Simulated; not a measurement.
# Y4Na4Ga8, r2SCAN: a self-consistent calculation at fixed positions

Program: an electronic-structure code (development build), plane waves with its own PAW datasets. The cell is a known structure type with other elements put in, at an estimated volume. It was generated, and needn't be a real material.

## Input

Lengths are in Å, energies in eV and positions fractional. Keys for the starting density, mixing and convergence are left out.

```yaml
crystal:
  lattice:
    - [-0.076928, 7.269242, 3.650307]
    - [5.432915, 0.0, 3.650307]
    - [5.586771, 0.0, -3.650307]
  atoms:
    - { symbol: "Y", position: [0.624, 0.688, 0.062] }
    - { symbol: "Y", position: [0.376, 0.312, 0.938] }
    - { symbol: Na, position: [0.124, 0.438, 0.312] }
    - { symbol: Na, position: [0.876, 0.562, 0.688] }
    - { symbol: "Y", position: [0.092, 0.954, 0.796] }
    - { symbol: "Y", position: [0.908, 0.046, 0.204] }
    - { symbol: Ga, position: [0.624, 0.938, 0.272] }
    - { symbol: Ga, position: [0.624, 0.438, 0.852] }
    - { symbol: Ga, position: [0.376, 0.062, 0.728] }
    - { symbol: Ga, position: [0.376, 0.562, 0.148] }
    - { symbol: Na, position: [0.624, 0.188, 0.562] }
    - { symbol: Na, position: [0.376, 0.812, 0.438] }
    - { symbol: Ga, position: [0.125, 0.1685, 0.0435] }
    - { symbol: Ga, position: [0.125, 0.7065, 0.5815] }
    - { symbol: Ga, position: [0.875, 0.8315, 0.9565] }
    - { symbol: Ga, position: [0.875, 0.2935, 0.4185] }
kpoints:
  mp_grid: { grid: [3, 3, 3], shift: [0.0, 0.0, 0.0] }
magnetization:
  spin_polarized: false
scf:
  occupations: { method: fermi_dirac, width: 0.0602 }
  lower_state_search: "off"
hamiltonian:
  pseudopotentials: { kind: paw }
  xc: r2scan
basis:
  ecutwfc: 500
```

## Result

- Free energy: -51703.4931 eV per cell, -3231.4683 eV per atom (its zero depends on the PAW datasets)
- Energy extrapolated to zero smearing: -51703.4329 eV per cell
- Valence electrons: 184
- k-points at the start of the run: 10
- Spin: not polarised

Electrons near each atom are the smooth valence density's integral over a sphere (radii in Å: Y 1.40, Na 1.40, Ga 1.40). The spheres may overlap, only waves up to 11 Å⁻¹ are summed, and the values aren't ionic charges.

| Atom | Electrons |
|---|---|
| Y 1 | 9.55 |
| Y 2 | 9.55 |
| Na 3 | 8.59 |
| Na 4 | 8.59 |
| Y 5 | 9.51 |
| Y 6 | 9.51 |
| Ga 7 | 12.27 |
| Ga 8 | 12.27 |
| Ga 9 | 12.27 |
| Ga 10 | 12.27 |
| Na 11 | 8.59 |
| Na 12 | 8.59 |
| Ga 13 | 12.34 |
| Ga 14 | 12.34 |
| Ga 15 | 12.34 |
| Ga 16 | 12.34 |

Long-wave Fourier components of the smooth valence density, as its integral over the cell times exp(-iG·r), in electrons:

| h k l | d, Å | Re | Im |
|---|---|---|---|
| 1 0 0 | 7.269 | 2.22 | 0.00 |
| 0 0 1 | 5.661 | 12.8 | 0.00 |
| 1 0 -1 | 5.661 | -12.8 | 0.00 |
| 0 1 0 | 5.568 | 6.34 | 0.00 |
| 1 1 0 | 5.568 | 6.34 | 0.00 |
| 1 1 1 | 4.390 | -2.67 | 0.00 |
| 1 -1 -1 | 4.390 | 2.67 | 0.00 |
| 1 0 1 | 3.805 | -2.19 | 0.00 |
| 2 0 -1 | 3.805 | 2.19 | 0.00 |
| 1 -1 0 | 3.777 | 3.88 | 0.00 |
| 2 1 0 | 3.777 | 3.88 | 0.00 |
| 2 0 0 | 3.635 | 6.32 | 0.00 |
| 0 1 -1 | 3.262 | -0.86 | 0.00 |
| 2 1 -1 | 3.262 | 0.86 | 0.00 |

This state isn't known to be the ground state.
